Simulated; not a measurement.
# Sr4Mg8, r2SCAN: a self-consistent calculation at fixed positions

Program: an electronic-structure code (development build), plane waves with its own PAW datasets. The cell is a known structure type with other elements put in, then strained and with its atoms displaced. It was generated, and needn't be a real material.

## Input

Lengths are in Å, energies in eV and positions fractional. Keys for the starting density, mixing and convergence are left out.

```yaml
crystal:
  lattice:
    - [3.3324, 5.433872, 0.018156]
    - [-3.276466, 5.401578, -0.214255]
    - [0.375852, -0.183095, 9.644352]
  atoms:
    - { symbol: Sr, position: [0.31564, 0.347889, 0.059522] }
    - { symbol: Sr, position: [0.695019, 0.636938, 0.566268] }
    - { symbol: Sr, position: [0.358723, 0.326413, 0.427545] }
    - { symbol: Sr, position: [0.695967, 0.637666, 0.944011] }
    - { symbol: Mg, position: [0.959385, 0.046564, 0.986515] }
    - { symbol: Mg, position: [0.976072, 0.023364, 0.514481] }
    - { symbol: Mg, position: [0.841043, 0.874653, 0.226921] }
    - { symbol: Mg, position: [0.153412, 0.704258, 0.757676] }
    - { symbol: Mg, position: [0.367391, 0.816683, 0.248561] }
    - { symbol: Mg, position: [0.239456, 0.13427, 0.749067] }
    - { symbol: Mg, position: [0.821316, 0.37115, 0.244557] }
    - { symbol: Mg, position: [0.664423, 0.212048, 0.770032] }
kpoints:
  mp_grid: { grid: [3, 3, 2], shift: [0.0, 0.0, 0.5] }
magnetization:
  spin_polarized: false
scf:
  occupations: { method: gaussian, width: 0.0242 }
  lower_state_search: "off"
hamiltonian:
  pseudopotentials: { kind: paw }
  xc: r2scan
basis:
  ecutwfc: 500
```

## Result

- Free energy: -29631.5690 eV per cell, -2469.2974 eV per atom (its zero depends on the PAW datasets)
- Energy extrapolated to zero smearing: -29631.5683 eV per cell
- Valence electrons: 120
- k-points at the start of the run: 9
- Spin: not polarised

Electrons near each atom are the smooth valence density's integral over a sphere (radii in Å: Sr 1.40, Mg 1.40). The spheres may overlap, only waves up to 11 Å⁻¹ are summed, and the values aren't ionic charges.

| Atom | Electrons |
|---|---|
| Sr 1 | 8.05 |
| Sr 2 | 8.02 |
| Sr 3 | 8.02 |
| Sr 4 | 8.07 |
| Mg 5 | 8.97 |
| Mg 6 | 8.87 |
| Mg 7 | 8.89 |
| Mg 8 | 8.88 |
| Mg 9 | 8.85 |
| Mg 10 | 8.88 |
| Mg 11 | 8.92 |
| Mg 12 | 8.95 |

Long-wave Fourier components of the smooth valence density, as its integral over the cell times exp(-iG·r), in electrons:

| h k l | d, Å | Re | Im |
|---|---|---|---|
| 0 0 1 | 9.620 | 3.94 | 1.19 |
| 1 0 0 | 5.663 | 8.13 | 5.45 |
| 0 1 0 | 5.602 | 8.64 | -4.07 |
| 1 1 0 | 5.415 | 13.7 | -0.92 |
| 0 1 -1 | 5.025 | -5.87 | -3.37 |
| 1 0 1 | 4.977 | 8.28 | 3.08 |
| 0 0 2 | 4.810 | -14.0 | -0.32 |
| 1 1 -1 | 4.796 | 4.31 | -0.87 |
| 1 0 -1 | 4.789 | -5.13 | 0.62 |
| 0 1 1 | 4.676 | 5.13 | 1.97 |
| 1 1 1 | 4.644 | -4.55 | 3.46 |
| 0 1 -2 | 3.808 | -6.18 | -4.04 |
| 1 0 2 | 3.749 | 6.53 | 1.29 |
| 1 1 -2 | 3.665 | 0.39 | -1.74 |

This state isn't known to be the ground state.
